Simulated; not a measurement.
# EuIr2LaGa2, PBE +U with spin-orbit coupling: a self-consistent calculation at fixed positions

Program: an electronic-structure code (development build), plane waves with its own PAW datasets. The cell is a crystal's, with a point defect. It was generated, and needn't be a real material.

## Input

Lengths are in Å, energies in eV and positions fractional. Keys for the starting density, mixing and convergence are left out.

```yaml
crystal:
  lattice:
    - [5.957751, -0.146086, -0.026036]
    - [-3.105389, 5.188727, 0.127245]
    - [-0.018199, 0.092197, 4.210924]
  atoms:
    - { symbol: Eu, position: [0.461341, 0.955447, 0.480043] }
    - { symbol: Ir, position: [0.531136, 0.537383, 0.494578] }
    - { symbol: Ir, position: [0.900721, 0.465959, 0.528663] }
    - { symbol: La, position: [0.973967, 0.001942, 0.043577] }
    - { symbol: Ga, position: [0.357895, 0.677864, 0.025141] }
    - { symbol: Ga, position: [0.687732, 0.387322, 0.050213] }
kpoints:
  mp_grid: { grid: [4, 4, 4], shift: [0.5, 0.5, 0.0] }
magnetization:
  noncollinear: true
  spin_orbit: true
scf:
  occupations: { method: fermi_dirac, width: 0.0159 }
hamiltonian:
  pseudopotentials: { kind: paw_fr }
  xc: pbe
  hubbard:
    projectors: all-electron-ortho-atomic
    sites: [{ species: La, l: f, u_eff: 5.54 }]
basis:
  ecutwfc: 420
```

## Result

- Free energy: -46526.7771 eV per cell, -7754.4629 eV per atom (its zero depends on the PAW datasets)
- Energy extrapolated to zero smearing: -46526.7738 eV per cell
- Valence electrons: 88
- k-points at the start of the run: 32
- Spin: spinor wavefunctions, with every site's spin moment under 0.01 μB

Electrons near each atom are the smooth valence density's integral over a sphere (radii in Å: Eu 1.40, Ir 1.40, La 1.40, Ga 1.40). The spheres may overlap, only waves up to 11 Å⁻¹ are summed, and the values aren't ionic charges.

| Atom | Electrons |
|---|---|
| Eu 1 | 15.12 |
| Ir 2 | 16.04 |
| Ir 3 | 16.10 |
| La 4 | 8.14 |
| Ga 5 | 12.34 |
| Ga 6 | 12.59 |

Eigenvalues of the Hubbard occupation matrices (spin and orbital together):

- La 4 4f: 0.00 0.00 0.00 0.00 0.00 0.00 0.00 0.00 0.01 0.01 0.01 0.01 0.01 0.01

Long-wave Fourier components of the smooth valence density, as its integral over the cell times exp(-iG·r), in electrons:

| h k l | d, Å | Re | Im |
|---|---|---|---|
| 1 -1 0 | 5.256 | -13.5 | -3.68 |
| 0 1 0 | 5.107 | -20.4 | 6.79 |
| 1 0 0 | 5.037 | -19.6 | 10.5 |
| 0 0 1 | 4.208 | -11.2 | -6.36 |
| 1 -1 -1 | 3.332 | 7.25 | 4.65 |
| 0 1 1 | 3.320 | 4.88 | -1.70 |
| 1 0 1 | 3.254 | 7.19 | -0.02 |
| 1 -1 1 | 3.240 | 6.11 | 3.50 |
| 1 0 -1 | 3.204 | 6.20 | -8.09 |
| 0 1 -1 | 3.180 | 3.84 | 0.48 |
| 1 -2 0 | 3.020 | 11.8 | 7.64 |
| 2 -1 0 | 2.976 | 16.1 | -5.21 |
| 1 1 0 | 2.895 | 14.4 | -21.3 |
| 2 -2 0 | 2.628 | 13.6 | 5.95 |

A later search on this cell and these settings reached a state 844 meV per atom lower, so the state above isn't the ground state.
